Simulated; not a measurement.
# Br4PdPb2, LDA: a self-consistent calculation at fixed positions

Program: an electronic-structure code (development build), plane waves with its own PAW datasets. The cell is a known structure type with other elements put in, then strained and with its atoms displaced. It was generated, and needn't be a real material.

## Input

Lengths are in Å, energies in eV and positions fractional. Keys for the starting density, mixing and convergence are left out.

```yaml
crystal:
  lattice:
    - [7.410734, -0.109374, -0.11582]
    - [-0.109374, 7.495941, 0.163282]
    - [-0.06736, 0.094963, 4.30438]
  atoms:
    - { symbol: Br, position: [0.232115, 0.221332, 0.995053] }
    - { symbol: Br, position: [0.773329, 0.229199, 0.996616] }
    - { symbol: Br, position: [0.785932, 0.76903, 0.981792] }
    - { symbol: Br, position: [0.243494, 0.759676, 0.002598] }
    - { symbol: Pd, position: [0.004439, 0.994854, 0.970057] }
    - { symbol: Pb, position: [0.50508, 0.001735, 0.500794] }
    - { symbol: Pb, position: [0.003865, 0.496982, 0.516239] }
kpoints:
  mp_grid: { grid: [3, 3, 4], shift: [0.5, 0.0, 0.5] }
magnetization:
  spin_polarized: false
scf:
  occupations: { method: fermi_dirac }
  lower_state_search: "off"
hamiltonian:
  pseudopotentials: { kind: paw }
  xc: lda
basis:
  ecutwfc: 420
```

## Result

- Free energy: -40826.4579 eV per cell, -5832.3511 eV per atom (its zero depends on the PAW datasets)
- Energy extrapolated to zero smearing: -40826.3789 eV per cell
- Valence electrons: 74
- k-points at the start of the run: 18
- Spin: not polarised

Electrons near each atom are the smooth valence density's integral over a sphere (radii in Å: Br 1.40, Pd 1.40, Pb 1.40). The spheres may overlap, only waves up to 11 Å⁻¹ are summed, and the values aren't ionic charges.

| Atom | Electrons |
|---|---|
| Br 1 | 6.11 |
| Br 2 | 6.03 |
| Br 3 | 6.14 |
| Br 4 | 6.02 |
| Pd 5 | 17.49 |
| Pb 6 | 11.74 |
| Pb 7 | 11.74 |

Long-wave Fourier components of the smooth valence density, as its integral over the cell times exp(-iG·r), in electrons:

| h k l | d, Å | Re | Im |
|---|---|---|---|
| 0 1 0 | 7.488 | 19.6 | 0.28 |
| 1 0 0 | 7.406 | 19.8 | -0.55 |
| 1 -1 0 | 5.342 | -6.23 | -0.23 |
| 1 1 0 | 5.193 | -5.73 | 0.67 |
| 0 0 1 | 4.300 | 12.7 | 4.42 |
| 0 1 1 | 3.800 | 14.9 | 2.47 |
| 1 0 -1 | 3.768 | 15.7 | -4.08 |
| 0 2 0 | 3.744 | 16.2 | 0.02 |
| 2 0 0 | 3.703 | 16.3 | -0.10 |
| 1 0 1 | 3.671 | 14.7 | 2.87 |
| 0 1 -1 | 3.661 | 15.1 | -0.98 |
| 1 -1 -1 | 3.439 | 29.1 | -3.28 |
| 1 -2 0 | 3.380 | 11.6 | -1.47 |
| 2 -1 0 | 3.357 | 12.0 | -0.91 |

This state isn't known to be the ground state.
